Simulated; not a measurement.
# Ag4Y4Mg2, PBEsol: a self-consistent calculation at fixed positions

Program: an electronic-structure code (development build), plane waves with its own PAW datasets. The cell is a known structure type with other elements put in, at an estimated volume. It was generated, and needn't be a real material.

## Input

Lengths are in Å, energies in eV and positions fractional. Keys for the starting density, mixing and convergence are left out.

```yaml
crystal:
  lattice:
    - [7.908912, 0.0, 0.0]
    - [0.0, 7.908912, 0.0]
    - [0.0, 0.0, 3.957102]
  atoms:
    - { symbol: Ag, position: [0.3805, 0.8805, 0.0] }
    - { symbol: Ag, position: [0.1195, 0.3805, 0.0] }
    - { symbol: Ag, position: [0.6195, 0.1195, 0.0] }
    - { symbol: Ag, position: [0.8805, 0.6195, 0.0] }
    - { symbol: "Y", position: [0.17368, 0.67368, 0.5] }
    - { symbol: "Y", position: [0.32632, 0.17368, 0.5] }
    - { symbol: "Y", position: [0.82632, 0.32632, 0.5] }
    - { symbol: "Y", position: [0.67368, 0.82632, 0.5] }
    - { symbol: Mg, position: [0.0, 0.0, 0.0] }
    - { symbol: Mg, position: [0.5, 0.5, 0.0] }
kpoints:
  mp_grid: { grid: [3, 3, 5], shift: [0.0, 0.0, 0.5] }
magnetization:
  spin_polarized: false
scf:
  occupations: { method: fermi_dirac, width: 0.039 }
  lower_state_search: "off"
hamiltonian:
  pseudopotentials: { kind: paw }
  xc: pbesol
basis:
  ecutwfc: 420
```

## Result

- Free energy: -49096.2159 eV per cell, -4909.6216 eV per atom (its zero depends on the PAW datasets)
- Energy extrapolated to zero smearing: -49096.1914 eV per cell
- Valence electrons: 140
- k-points at the start of the run: 9
- Spin: not polarised

Electrons near each atom are the smooth valence density's integral over a sphere (radii in Å: Ag 1.40, Y 1.40, Mg 1.40). The spheres may overlap, only waves up to 11 Å⁻¹ are summed, and the values aren't ionic charges.

| Atom | Electrons |
|---|---|
| Ag 1 | 18.19 |
| Ag 2 | 18.19 |
| Ag 3 | 18.19 |
| Ag 4 | 18.19 |
| Y 5 | 8.78 |
| Y 6 | 8.78 |
| Y 7 | 8.78 |
| Y 8 | 8.78 |
| Mg 9 | 8.83 |
| Mg 10 | 8.83 |

Long-wave Fourier components of the smooth valence density, as its integral over the cell times exp(-iG·r), in electrons:

| h k l | d, Å | Re | Im |
|---|---|---|---|
| 1 1 0 | 5.592 | -25.4 | 0.00 |
| 1 -1 0 | 5.592 | -25.4 | 0.00 |
| 0 0 1 | 3.957 | 48.1 | 0.00 |
| 0 2 0 | 3.954 | 4.37 | 0.00 |
| 2 0 0 | 3.954 | 4.37 | 0.00 |
| 1 2 0 | 3.537 | 20.3 | 0.00 |
| 1 -2 0 | 3.537 | -20.3 | 0.00 |
| 2 1 0 | 3.537 | -20.3 | 0.00 |
| 2 -1 0 | 3.537 | 20.3 | 0.00 |
| 1 1 1 | 3.230 | -8.88 | 0.00 |
| 1 1 -1 | 3.230 | -8.88 | 0.00 |
| 1 -1 1 | 3.230 | -8.88 | 0.00 |
| 1 -1 -1 | 3.230 | -8.88 | 0.00 |
| 0 2 1 | 2.797 | 27.9 | 0.00 |

This state isn't known to be the ground state.
